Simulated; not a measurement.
# I2Cs2Cl4, PBE: a self-consistent calculation at fixed positions

Program: an electronic-structure code (development build), plane waves with its own PAW datasets. The cell is strained, with displaced atoms. It was generated, and needn't be a real material.

## Input

Lengths are in Å, energies in eV and positions fractional. Keys for the starting density, mixing and convergence are left out.

```yaml
crystal:
  lattice:
    - [3.719012, -1.312393, -5.09499]
    - [1.842785, 5.213927, 0.018203]
    - [5.700965, -3.946583, 5.194109]
  atoms:
    - { symbol: I, position: [0.997195, 0.004239, 0.502469] }
    - { symbol: I, position: [0.494946, 0.498118, 0.999602] }
    - { symbol: Cs, position: [0.995679, 0.988907, 0.003552] }
    - { symbol: Cs, position: [0.497884, 0.49409, 0.493006] }
    - { symbol: Cl, position: [0.010436, 0.577909, 0.293038] }
    - { symbol: Cl, position: [0.491609, 0.084842, 0.781795] }
    - { symbol: Cl, position: [0.001145, 0.415802, 0.712487] }
    - { symbol: Cl, position: [0.502686, 0.917925, 0.211053] }
kpoints:
  mp_grid: { grid: [3, 4, 2], shift: [0.0, 0.0, 0.0] }
magnetization:
  spin_polarized: false
scf:
  occupations: { method: fermi_dirac }
  lower_state_search: "off"
hamiltonian:
  pseudopotentials: { kind: paw }
  xc: pbe
basis:
  ecutwfc: 420
```

## Result

- Free energy: -30694.2764 eV per cell, -3836.7845 eV per atom (its zero depends on the PAW datasets)
- Energy extrapolated to zero smearing: -30694.2763 eV per cell
- Valence electrons: 80
- k-points at the start of the run: 14
- Spin: not polarised

Electrons near each atom are the smooth valence density's integral over a sphere (radii in Å: I 1.40, Cs 1.40, Cl 1.28). The spheres may overlap, only waves up to 11 Å⁻¹ are summed, and the values aren't ionic charges.

| Atom | Electrons |
|---|---|
| I 1 | 14.95 |
| I 2 | 14.94 |
| Cs 3 | 6.67 |
| Cs 4 | 6.67 |
| Cl 5 | 6.15 |
| Cl 6 | 6.14 |
| Cl 7 | 6.15 |
| Cl 8 | 6.14 |

Long-wave Fourier components of the smooth valence density, as its integral over the cell times exp(-iG·r), in electrons:

| h k l | d, Å | Re | Im |
|---|---|---|---|
| 0 0 1 | 8.473 | -0.39 | -0.10 |
| 1 0 0 | 6.443 | 0.00 | -0.78 |
| 0 1 0 | 5.409 | -0.10 | -0.62 |
| 1 0 -1 | 5.134 | -21.3 | -0.67 |
| 1 0 1 | 5.124 | -21.1 | -0.06 |
| 0 1 -1 | 5.062 | -22.1 | 0.51 |
| 0 0 2 | 4.237 | 17.5 | -0.21 |
| 0 1 1 | 4.181 | -2.00 | 1.10 |
| 1 -1 0 | 4.148 | 17.7 | 0.74 |
| 1 1 0 | 4.137 | 17.6 | 1.21 |
| 1 -1 1 | 3.983 | 0.99 | -0.14 |
| 1 1 -1 | 3.978 | -0.21 | 0.89 |
| 0 1 -2 | 3.734 | 0.01 | 1.64 |
| 1 0 -2 | 3.543 | -0.03 | 0.64 |

This state isn't known to be the ground state.
